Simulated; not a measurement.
# Ba2O7YCu3, a composed functional +U: a self-consistent calculation at fixed positions

Program: an electronic-structure code (development build), plane waves with its own PAW datasets. The cell matches entry 1540329 of the Crystallography Open Database, at 1.022 times its volume per atom.

## Input

Lengths are in Å, energies in eV and positions fractional. Keys for the starting density, mixing and convergence are left out.

```yaml
crystal:
  lattice:
    - [3.79970775, 0.0, 0.0]
    - [0.0, 3.8846549, 0.0]
    - [0.0, 0.0, 11.36039646]
  atoms:
    - { symbol: Ba, position: [0.5, 0.5, 0.19257] }
    - { symbol: Ba, position: [0.5, 0.5, 0.80743] }
    - { symbol: O, position: [0.0, 0.5, 0.0] }
    - { symbol: O, position: [0.0, 0.0, 0.16342] }
    - { symbol: O, position: [0.0, 0.0, 0.83658] }
    - { symbol: "Y", position: [0.5, 0.5, 0.5] }
    - { symbol: O, position: [0.5, 0.0, 0.37342] }
    - { symbol: O, position: [0.5, 0.0, 0.62658] }
    - { symbol: Cu, position: [0.0, 0.0, 0.0] }
    - { symbol: Cu, position: [0.0, 0.0, 0.34259] }
    - { symbol: Cu, position: [0.0, 0.0, 0.65741] }
    - { symbol: O, position: [0.0, 0.5, 0.37305] }
    - { symbol: O, position: [0.0, 0.5, 0.62695] }
kpoints:
  mp_grid: { grid: [5, 5, 2], shift: [0.0, 0.5, 0.5] }
magnetization:
  spin_polarized: false
scf:
  occupations: { method: fermi_dirac }
  lower_state_search: "off"
hamiltonian:
  pseudopotentials: { kind: paw }
  xc: { exchange: b88, correlation: lda }
  hubbard:
    projectors: all-electron-ortho-atomic
    sites: [{ species: Cu, l: d, u_eff: 1.95 }]
basis:
  ecutwfc: 420
```

## Result

- Free energy: -40018.1523 eV per cell, -3078.3194 eV per atom (its zero depends on the PAW datasets)
- Energy extrapolated to zero smearing: -40018.0858 eV per cell
- Valence electrons: 130
- k-points at the start of the run: 9
- Spin: not polarised

Electrons near each atom are the smooth valence density's integral over a sphere (radii in Å: Ba 1.40, O 0.95, Y 1.40, Cu 1.40). The spheres may overlap, only waves up to 11 Å⁻¹ are summed, and the values aren't ionic charges.

| Atom | Electrons |
|---|---|
| Ba 1 | 7.46 |
| Ba 2 | 7.46 |
| O 3 | 5.63 |
| O 4 | 5.72 |
| O 5 | 5.72 |
| Y 6 | 8.91 |
| O 7 | 5.74 |
| O 8 | 5.74 |
| Cu 9 | 19.35 |
| Cu 10 | 19.30 |
| Cu 11 | 19.30 |
| O 12 | 5.75 |
| O 13 | 5.75 |

Eigenvalues of the Hubbard occupation matrices (for one spin):

- Cu 9 3d: 0.72 0.97 0.99 1.00 1.00
- Cu 10 3d: 0.78 0.95 0.99 0.99 1.00
- Cu 11 3d: 0.78 0.95 0.99 0.99 1.00

Long-wave Fourier components of the smooth valence density, as its integral over the cell times exp(-iG·r), in electrons:

| h k l | d, Å | Re | Im |
|---|---|---|---|
| 0 0 1 | 11.360 | -10.1 | 0.00 |
| 0 0 2 | 5.680 | 1.20 | 0.00 |
| 0 1 0 | 3.885 | 35.8 | 0.00 |
| 1 0 0 | 3.800 | 46.3 | 0.00 |
| 0 0 3 | 3.787 | 41.2 | 0.00 |
| 0 1 1 | 3.676 | 1.63 | 0.00 |
| 0 1 -1 | 3.676 | 1.63 | 0.00 |
| 1 0 1 | 3.603 | 11.8 | 0.00 |
| 1 0 -1 | 3.603 | 11.8 | 0.00 |
| 0 1 2 | 3.207 | -5.88 | 0.00 |
| 0 1 -2 | 3.207 | -5.88 | 0.00 |
| 1 0 2 | 3.158 | 3.46 | 0.00 |
| 1 0 -2 | 3.158 | 3.46 | 0.00 |
| 0 0 4 | 2.840 | -17.8 | 0.00 |

This state isn't known to be the ground state.
